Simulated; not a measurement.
# Fe2Cr4S8, a composed functional: a self-consistent calculation at fixed positions

Program: an electronic-structure code (development build), plane waves with its own PAW datasets. The cell is a known structure type with other elements put in, then strained and with its atoms displaced. It was generated, and needn't be a real material.

## Input

Lengths are in Å, energies in eV and positions fractional. Keys for the starting density, mixing and convergence are left out.

```yaml
crystal:
  lattice:
    - [0.004896, 4.817407, 4.784386]
    - [4.779842, 0.016574, 4.772709]
    - [4.804995, 4.830882, -0.008579]
  atoms:
    - { symbol: Fe, position: [0.981898, 0.969517, 0.010451] }
    - { symbol: Fe, position: [0.261768, 0.284188, 0.240083] }
    - { symbol: Cr, position: [0.638471, 0.588256, 0.596238] }
    - { symbol: Cr, position: [0.09819, 0.622455, 0.637646] }
    - { symbol: Cr, position: [0.656763, 0.63459, 0.121601] }
    - { symbol: Cr, position: [0.608992, 0.107627, 0.599572] }
    - { symbol: S, position: [0.419168, 0.374287, 0.376838] }
    - { symbol: S, position: [0.434863, 0.838093, 0.855099] }
    - { symbol: S, position: [0.431088, 0.377867, 0.819082] }
    - { symbol: S, position: [0.882559, 0.387811, 0.841187] }
    - { symbol: S, position: [0.85701, 0.391314, 0.369126] }
    - { symbol: S, position: [0.822949, 0.882255, 0.898457] }
    - { symbol: S, position: [0.400317, 0.823487, 0.371558] }
    - { symbol: S, position: [0.858234, 0.852137, 0.412456] }
kpoints:
  mp_grid: { grid: [3, 3, 3], shift: [0.5, 0.0, 0.0] }
magnetization:
  spin_polarized: false
scf:
  occupations: { method: fermi_dirac }
  lower_state_search: "off"
hamiltonian:
  pseudopotentials: { kind: paw }
  xc: { exchange: b88, correlation: lda }
basis:
  ecutwfc: 420
```

## Result

- Free energy: -30046.7155 eV per cell, -2146.1940 eV per atom (its zero depends on the PAW datasets)
- Energy extrapolated to zero smearing: -30046.3709 eV per cell
- Valence electrons: 136
- k-points at the start of the run: 14
- Spin: not polarised

Electrons near each atom are the smooth valence density's integral over a sphere (radii in Å: Fe 1.40, Cr 1.40, S 1.32). The spheres may overlap, only waves up to 11 Å⁻¹ are summed, and the values aren't ionic charges.

| Atom | Electrons |
|---|---|
| Fe 1 | 16.01 |
| Fe 2 | 15.75 |
| Cr 3 | 14.52 |
| Cr 4 | 13.69 |
| Cr 5 | 14.40 |
| Cr 6 | 14.25 |
| S 7 | 5.83 |
| S 8 | 5.57 |
| S 9 | 5.73 |
| S 10 | 5.59 |
| S 11 | 5.85 |
| S 12 | 5.97 |
| S 13 | 5.65 |
| S 14 | 5.76 |

Long-wave Fourier components of the smooth valence density, as its integral over the cell times exp(-iG·r), in electrons:

| h k l | d, Å | Re | Im |
|---|---|---|---|
| 0 0 1 | 5.556 | -6.53 | 1.88 |
| 1 1 1 | 5.543 | -2.40 | -0.51 |
| 1 0 0 | 5.536 | -6.09 | 13.4 |
| 0 1 0 | 5.518 | -9.79 | 7.71 |
| 1 0 1 | 4.816 | 4.55 | 0.93 |
| 0 1 1 | 4.790 | 4.06 | 4.59 |
| 1 1 0 | 4.783 | -5.93 | 7.47 |
| 1 1 2 | 3.407 | 24.3 | 5.69 |
| 2 1 1 | 3.395 | 22.5 | -3.87 |
| 0 1 -1 | 3.392 | 24.1 | 2.86 |
| 1 0 -1 | 3.392 | 24.9 | -1.47 |
| 1 -1 0 | 3.385 | 24.2 | -3.63 |
| 1 2 1 | 3.377 | 24.6 | -12.1 |
| 1 0 2 | 2.906 | 18.9 | 25.9 |

This state isn't known to be the ground state.
